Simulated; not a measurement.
# SbO2Er2, r2SCAN: a self-consistent calculation at fixed positions

Program: an electronic-structure code (development build), plane waves with its own PAW datasets. The cell is a known structure type with other elements put in, then strained and with its atoms displaced. It was generated, and needn't be a real material.

## Input

Lengths are in Å, energies in eV and positions fractional. Keys for the starting density, mixing and convergence are left out.

```yaml
crystal:
  lattice:
    - [0.001014, 3.812348, -0.000713]
    - [3.802974, 0.001014, 0.003159]
    - [1.897, 1.907808, -6.008086]
  atoms:
    - { symbol: Sb, position: [0.979953, 0.971378, 0.00211] }
    - { symbol: O, position: [0.243823, 0.742023, 0.497038] }
    - { symbol: O, position: [0.752075, 0.257568, 0.501777] }
    - { symbol: Er, position: [0.346714, 0.329546, 0.314214] }
    - { symbol: Er, position: [0.629445, 0.680666, 0.684148] }
kpoints:
  mp_grid: { grid: [5, 5, 3], shift: [0.0, 0.5, 0.5] }
magnetization:
  spin_polarized: false
scf:
  occupations: { method: fermi_dirac }
  lower_state_search: standard
hamiltonian:
  pseudopotentials: { kind: paw }
  xc: r2scan
basis:
  ecutwfc: 500
```

## Result

- Free energy: -31837.2240 eV per cell, -6367.4448 eV per atom (its zero depends on the PAW datasets)
- Energy extrapolated to zero smearing: -31836.9043 eV per cell
- Valence electrons: 71
- k-points at the start of the run: 38
- Spin: not polarised

Electrons near each atom are the smooth valence density's integral over a sphere (radii in Å: Sb 1.40, O 0.95, Er 1.40). The spheres may overlap, only waves up to 11 Å⁻¹ are summed, and the values aren't ionic charges.

| Atom | Electrons |
|---|---|
| Sb 1 | 13.16 |
| O 2 | 5.79 |
| O 3 | 5.79 |
| Er 4 | 20.18 |
| Er 5 | 20.19 |

Long-wave Fourier components of the smooth valence density, as its integral over the cell times exp(-iG·r), in electrons:

| h k l | d, Å | Re | Im |
|---|---|---|---|
| 0 0 1 | 6.009 | -13.9 | -0.29 |
| 1 0 1 | 3.634 | -5.08 | -0.04 |
| 1 0 0 | 3.634 | -9.88 | -0.23 |
| 0 1 0 | 3.627 | -4.92 | 2.33 |
| 0 1 1 | 3.624 | -9.86 | 2.29 |
| 0 0 2 | 3.005 | -1.93 | -0.37 |
| 1 0 2 | 2.762 | 35.9 | 3.15 |
| 1 0 -1 | 2.761 | 34.4 | 2.97 |
| 0 1 -1 | 2.760 | 35.7 | 0.57 |
| 0 1 2 | 2.756 | 33.7 | 0.69 |
| 1 1 1 | 2.693 | 26.1 | 3.45 |
| 1 -1 0 | 2.692 | 25.7 | 2.28 |
| 1 1 0 | 2.458 | 4.59 | 1.88 |
| 1 -1 1 | 2.458 | 0.66 | -2.00 |

This state isn't known to be the ground state.
